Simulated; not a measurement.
# PrB2, r2SCAN +U: a self-consistent calculation at fixed positions

Program: an electronic-structure code (development build), plane waves with its own PAW datasets. The cell is a known structure type with other elements put in, at an estimated volume. It was generated, and needn't be a real material.

## Input

Lengths are in Å, energies in eV and positions fractional. Keys for the starting density, mixing and convergence are left out.

```yaml
crystal:
  lattice:
    - [0.0, 2.722111, 2.722111]
    - [2.722111, 0.0, 2.722111]
    - [2.722111, 2.722111, 0.0]
  atoms:
    - { symbol: Pr, position: [0.0, 0.0, 0.0] }
    - { symbol: B, position: [0.25, 0.25, 0.25] }
    - { symbol: B, position: [0.75, 0.75, 0.75] }
kpoints:
  mp_grid: { grid: [6, 6, 6], shift: [0.0, 0.0, 0.0] }
magnetization:
  spin_polarized: false
scf:
  occupations: { method: cold, width: 0.0168 }
hamiltonian:
  pseudopotentials: { kind: paw }
  xc: r2scan
  hubbard:
    projectors: all-electron-ortho-atomic
    sites: [{ species: Pr, l: f, u_eff: 5.63 }]
basis:
  ecutwfc: 500
```

## Result

- Free energy: -7254.9234 eV per cell, -2418.3078 eV per atom (its zero depends on the PAW datasets)
- Energy extrapolated to zero smearing: -7254.9234 eV per cell
- Valence electrons: 19
- k-points at the start of the run: 16
- Spin: not polarised

Electrons near each atom are the smooth valence density's integral over a sphere (radii in Å: Pr 1.40, B 1.15). The spheres may overlap, only waves up to 11 Å⁻¹ are summed, and the values aren't ionic charges.

| Atom | Electrons |
|---|---|
| Pr 1 | 11.12 |
| B 2 | 2.76 |
| B 3 | 2.76 |

Eigenvalues of the Hubbard occupation matrices (for one spin):

- Pr 1 4f: 0.01 0.01 0.01 0.02 0.02 0.02 0.91

Long-wave Fourier components of the smooth valence density, as its integral over the cell times exp(-iG·r), in electrons:

| h k l | d, Å | Re | Im |
|---|---|---|---|
| 0 1 0 | 3.143 | 5.95 | 0.00 |
| 1 0 0 | 3.143 | 5.95 | 0.00 |
| 1 1 1 | 3.143 | 5.95 | 0.00 |
| 0 0 1 | 3.143 | 5.95 | 0.00 |
| 0 1 1 | 2.722 | 2.46 | 0.00 |
| 1 0 1 | 2.722 | 2.46 | 0.00 |
| 1 1 0 | 2.722 | 2.46 | 0.00 |
| 1 -1 0 | 1.925 | 2.75 | 0.00 |
| 0 1 -1 | 1.925 | 2.75 | 0.00 |
| 1 0 -1 | 1.925 | 2.75 | 0.00 |
| 1 1 2 | 1.925 | 2.75 | 0.00 |
| 1 2 1 | 1.925 | 2.75 | 0.00 |
| 2 1 1 | 1.925 | 2.75 | 0.00 |
| 0 2 1 | 1.641 | 0.84 | 0.00 |

This state isn't known to be the ground state.
